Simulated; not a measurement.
# CoGe, r2SCAN: a self-consistent calculation at fixed positions

Program: an electronic-structure code (development build), plane waves with its own PAW datasets. The cell is a known structure type with other elements put in, then strained and with its atoms displaced. It was generated, and needn't be a real material.

## Input

Lengths are in Å, energies in eV and positions fractional. Keys for the starting density, mixing and convergence are left out.

```yaml
crystal:
  lattice:
    - [2.934433, 0.003006, -0.002804]
    - [0.003006, 2.942612, 0.005501]
    - [-0.002804, 0.005501, 2.929239]
  atoms:
    - { symbol: Co, position: [0.029758, 0.990427, 0.991793] }
    - { symbol: Ge, position: [0.496071, 0.502873, 0.488644] }
kpoints:
  mp_grid: { grid: [6, 6, 6], shift: [0.0, 0.0, 0.5] }
magnetization:
  spin_polarized: false
scf:
  occupations: { method: fermi_dirac }
  lower_state_search: "off"
hamiltonian:
  pseudopotentials: { kind: paw }
  xc: r2scan
basis:
  ecutwfc: 500
```

## Result

- Free energy: -9434.0145 eV per cell, -4717.0072 eV per atom (its zero depends on the PAW datasets)
- Energy extrapolated to zero smearing: -9433.9764 eV per cell
- Valence electrons: 31
- k-points at the start of the run: 108
- Spin: not polarised

Electrons near each atom are the smooth valence density's integral over a sphere (radii in Å: Co 1.39, Ge 1.40). The spheres may overlap, only waves up to 11 Å⁻¹ are summed, and the values aren't ionic charges.

| Atom | Electrons |
|---|---|
| Co 1 | 17.10 |
| Ge 2 | 13.38 |

Long-wave Fourier components of the smooth valence density, as its integral over the cell times exp(-iG·r), in electrons:

| h k l | d, Å | Re | Im |
|---|---|---|---|
| 0 1 0 | 2.943 | 2.97 | 0.94 |
| 1 0 0 | 2.934 | 2.77 | -2.59 |
| 0 0 1 | 2.929 | 2.99 | -0.04 |
| 1 1 0 | 2.080 | 17.3 | -1.21 |
| 0 1 1 | 2.080 | 17.3 | 1.51 |
| 1 -1 0 | 2.076 | 17.1 | -2.11 |
| 1 0 -1 | 2.075 | 17.1 | -2.69 |
| 0 1 -1 | 2.072 | 17.3 | -0.58 |
| 1 0 1 | 2.071 | 17.2 | -0.62 |
| 1 1 1 | 1.697 | 1.86 | -1.11 |
| 1 -1 -1 | 1.697 | 1.51 | -2.23 |
| 1 1 -1 | 1.695 | 1.75 | -1.04 |
| 1 -1 1 | 1.690 | 1.74 | -2.30 |
| 0 2 0 | 1.471 | 12.4 | 0.63 |

This state isn't known to be the ground state.
